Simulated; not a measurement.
# Ag2Se4Al2, PBE: a self-consistent calculation at fixed positions

Program: an electronic-structure code (development build), plane waves with its own PAW datasets. The cell matches entry 1509160 of the Crystallography Open Database, at 1.000 times its volume per atom.

## Input

Lengths are in Å, energies in eV and positions fractional. Keys for the starting density, mixing and convergence are left out.

```yaml
crystal:
  lattice:
    - [0.0, 5.956098, 0.0]
    - [5.956098, 0.0, 0.0]
    - [2.978049, 2.978049, -5.375088]
  atoms:
    - { symbol: Ag, position: [0.0, 0.0, 0.0] }
    - { symbol: Ag, position: [0.75, 0.25, 0.5] }
    - { symbol: Se, position: [0.375, 0.395, 0.75] }
    - { symbol: Se, position: [0.605, 0.125, 0.25] }
    - { symbol: Se, position: [0.875, 0.855, 0.75] }
    - { symbol: Se, position: [0.145, 0.625, 0.25] }
    - { symbol: Al, position: [0.5, 0.5, 0.0] }
    - { symbol: Al, position: [0.25, 0.75, 0.5] }
kpoints:
  mp_grid: { grid: [4, 4, 4], shift: [0.0, 0.0, 0.0] }
magnetization:
  spin_polarized: false
scf:
  occupations: { method: fermi_dirac }
  lower_state_search: "off"
hamiltonian:
  pseudopotentials: { kind: paw }
  xc: pbe
basis:
  ecutwfc: 420
```

## Result

- Free energy: -38137.1417 eV per cell, -4767.1427 eV per atom (its zero depends on the PAW datasets)
- Energy extrapolated to zero smearing: -38137.1414 eV per cell
- Valence electrons: 108
- k-points at the start of the run: 13
- Spin: not polarised

Electrons near each atom are the smooth valence density's integral over a sphere (radii in Å: Ag 1.40, Se 1.40, Al 1.40). The spheres may overlap, only waves up to 11 Å⁻¹ are summed, and the values aren't ionic charges.

| Atom | Electrons |
|---|---|
| Ag 1 | 18.17 |
| Ag 2 | 18.17 |
| Se 3 | 15.17 |
| Se 4 | 15.17 |
| Se 5 | 15.17 |
| Se 6 | 15.17 |
| Al 7 | 2.18 |
| Al 8 | 2.18 |

Long-wave Fourier components of the smooth valence density, as its integral over the cell times exp(-iG·r), in electrons:

| h k l | d, Å | Re | Im |
|---|---|---|---|
| 0 1 0 | 5.210 | 12.3 | -12.3 |
| 0 1 1 | 5.210 | 12.3 | 12.3 |
| 1 0 0 | 5.210 | 12.3 | 12.3 |
| 1 0 1 | 5.210 | 12.3 | -12.3 |
| 1 1 0 | 3.315 | 28.3 | 46.0 |
| 1 1 2 | 3.315 | 28.3 | -46.0 |
| 1 -1 1 | 3.315 | 28.3 | 46.0 |
| 1 -1 -1 | 3.315 | 28.3 | -46.0 |
| 0 1 2 | 3.071 | 14.4 | -14.4 |
| 0 1 -1 | 3.071 | 14.4 | 14.4 |
| 1 0 2 | 3.071 | 14.4 | 14.4 |
| 1 0 -1 | 3.071 | 14.4 | -14.4 |
| 0 2 1 | 2.978 | -16.7 | 0.00 |
| 2 0 1 | 2.978 | -16.7 | 0.00 |

This state isn't known to be the ground state.
